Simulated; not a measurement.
# S2Dy4Cl8, r2SCAN: a self-consistent calculation at fixed positions

Program: an electronic-structure code (development build), plane waves with its own PAW datasets. The cell is a crystal's, with a point defect. It was generated, and needn't be a real material.

## Input

Lengths are in Å, energies in eV and positions fractional. Keys for the starting density, mixing and convergence are left out.

```yaml
crystal:
  lattice:
    - [-0.007613, 6.466977, 0.077277]
    - [7.45513, -3.242536, -0.170119]
    - [1.085329, -0.085195, -6.580974]
  atoms:
    - { symbol: S, position: [0.91055, 0.992767, 0.74028] }
    - { symbol: S, position: [0.10525, 0.995351, 0.248383] }
    - { symbol: Dy, position: [0.256379, 0.804151, 0.930938], spin: 5.0 }
    - { symbol: Cl, position: [0.470004, 0.190016, 0.590883] }
    - { symbol: Cl, position: [0.675359, 0.156046, 0.094909] }
    - { symbol: Cl, position: [0.522798, 0.814662, 0.417282] }
    - { symbol: Cl, position: [0.170688, 0.456249, 0.671741] }
    - { symbol: Cl, position: [0.654446, 0.544006, 0.837784] }
    - { symbol: Cl, position: [0.875898, 0.562203, 0.335422] }
    - { symbol: Cl, position: [0.320945, 0.436236, 0.202699] }
    - { symbol: Dy, position: [0.297023, 0.203127, 0.904769], spin: 5.0 }
    - { symbol: Cl, position: [0.102795, 0.820253, 0.587755] }
    - { symbol: Dy, position: [0.712344, 0.802488, 0.061954], spin: -5.0 }
    - { symbol: Dy, position: [0.923491, 0.230167, 0.411361], spin: -5.0 }
kpoints:
  mp_grid: { grid: [3, 3, 3], shift: [0.5, 0.5, 0.5] }
magnetization:
  spin_polarized: true
scf:
  occupations: { method: fermi_dirac, width: 0.0674 }
hamiltonian:
  pseudopotentials: { kind: paw }
  xc: r2scan
basis:
  ecutwfc: 500
```

## Result

- Free energy: -52977.3508 eV per cell, -3784.0965 eV per atom (its zero depends on the PAW datasets)
- Energy extrapolated to zero smearing: -52977.3008 eV per cell
- Valence electrons: 148
- k-points at the start of the run: 14
- Spin: collinear
- Total spin moment of the cell: about 0.3 μB

Electrons near each atom are the smooth valence density's integral over a sphere (radii in Å: S 1.32, Dy 1.40, Cl 1.28). The spheres may overlap, only waves up to 11 Å⁻¹ are summed, and the values aren't ionic charges. The spin moments are the program's own, from other spheres that don't overlap.

| Atom | Electrons | Spin moment, μB |
|---|---|---|
| S 1 | 5.49 | 0.10 |
| S 2 | 5.39 | 0.12 |
| Dy 3 | 17.77 | 4.42 |
| Cl 4 | 6.30 | 0.01 |
| Cl 5 | 6.28 | 0.00 |
| Cl 6 | 6.22 | 0.03 |
| Cl 7 | 6.26 | 0.01 |
| Cl 8 | 6.27 | 0.00 |
| Cl 9 | 6.23 | 0.01 |
| Cl 10 | 6.26 | 0.00 |
| Dy 11 | 17.85 | 4.84 |
| Cl 12 | 6.31 | 0.19 |
| Dy 13 | 17.83 | -4.80 |
| Dy 14 | 17.65 | -4.81 |

Long-wave Fourier components of the smooth valence density, as its integral over the cell times exp(-iG·r), in electrons:

| h k l | d, Å | Re | Im |
|---|---|---|---|
| 0 1 0 | 7.331 | 17.0 | -0.37 |
| 0 0 1 | 6.559 | 19.8 | 0.85 |
| 1 0 0 | 5.920 | 5.05 | -9.22 |
| 1 -1 0 | 5.912 | 10.3 | 5.16 |
| 0 1 1 | 5.395 | 9.38 | 22.2 |
| 1 -1 -1 | 4.615 | -1.38 | -14.6 |
| 1 0 1 | 4.508 | 2.48 | -17.3 |
| 0 1 -1 | 4.502 | 9.71 | 18.4 |
| 1 0 -1 | 4.289 | -44.2 | -4.33 |
| 1 -1 1 | 4.197 | 35.1 | -9.74 |
| 1 1 0 | 3.902 | -5.71 | -8.29 |
| 1 -2 0 | 3.895 | -2.89 | 3.95 |
| 0 2 0 | 3.665 | -37.4 | 6.36 |
| 1 -2 -1 | 3.610 | 27.3 | 4.14 |

This state isn't known to be the ground state. An open f shell has many self-consistent states, and a run often ends in a higher one.
